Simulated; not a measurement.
# Br4TmCs2, PBE: a self-consistent calculation at fixed positions

Program: an electronic-structure code (development build), plane waves with its own PAW datasets. The cell is a known structure type with other elements put in, then strained and with its atoms displaced. It was generated, and needn't be a real material.

## Input

Lengths are in Å, energies in eV and positions fractional. Keys for the starting density, mixing and convergence are left out.

```yaml
crystal:
  lattice:
    - [-0.044432, 5.518828, -0.001468]
    - [5.481564, -0.044432, 0.000149]
    - [2.71833, 2.739526, -8.785262]
  atoms:
    - { symbol: Br, position: [0.16425, 0.12869, 0.670505] }
    - { symbol: Br, position: [0.79045, 0.831047, 0.329569] }
    - { symbol: Tm, position: [0.993564, 0.005963, 0.014429] }
    - { symbol: Cs, position: [0.334695, 0.340976, 0.303928] }
    - { symbol: Cs, position: [0.652588, 0.714144, 0.699166] }
    - { symbol: Br, position: [0.976728, 0.510785, 0.014426] }
    - { symbol: Br, position: [0.477347, 0.999208, 0.973694] }
kpoints:
  mp_grid: { grid: [4, 4, 2], shift: [0.5, 0.0, 0.0] }
magnetization:
  spin_polarized: false
scf:
  occupations: { method: fermi_dirac }
  lower_state_search: "off"
hamiltonian:
  pseudopotentials: { kind: paw }
  xc: pbe
basis:
  ecutwfc: 420
```

## Result

- Free energy: -35398.2538 eV per cell, -5056.8934 eV per atom (its zero depends on the PAW datasets)
- Energy extrapolated to zero smearing: -35398.0753 eV per cell
- Valence electrons: 69
- k-points at the start of the run: 16
- Spin: not polarised

Electrons near each atom are the smooth valence density's integral over a sphere (radii in Å: Br 1.40, Tm 1.40, Cs 1.40). The spheres may overlap, only waves up to 11 Å⁻¹ are summed, and the values aren't ionic charges.

| Atom | Electrons |
|---|---|
| Br 1 | 6.12 |
| Br 2 | 6.13 |
| Tm 3 | 21.04 |
| Cs 4 | 6.69 |
| Cs 5 | 6.70 |
| Br 6 | 6.18 |
| Br 7 | 6.21 |

Long-wave Fourier components of the smooth valence density, as its integral over the cell times exp(-iG·r), in electrons:

| h k l | d, Å | Re | Im |
|---|---|---|---|
| 0 0 1 | 8.785 | 23.1 | -1.40 |
| 1 0 1 | 5.266 | 19.2 | -1.60 |
| 1 0 0 | 5.264 | 17.3 | 1.13 |
| 0 1 0 | 5.232 | 21.5 | 1.26 |
| 0 1 1 | 5.232 | 15.2 | 1.45 |
| 0 0 2 | 4.392 | 14.2 | -2.61 |
| 1 0 2 | 4.017 | 18.7 | -5.78 |
| 1 0 -1 | 4.015 | 18.3 | 2.70 |
| 0 1 -1 | 4.002 | 18.7 | -2.43 |
| 0 1 2 | 4.002 | 16.9 | -4.11 |
| 1 -1 0 | 3.921 | 26.7 | 1.92 |
| 1 1 1 | 3.858 | 26.3 | -1.81 |
| 1 -1 1 | 3.581 | 4.07 | -2.67 |
| 1 -1 -1 | 3.580 | 3.19 | 1.47 |

This state isn't known to be the ground state.
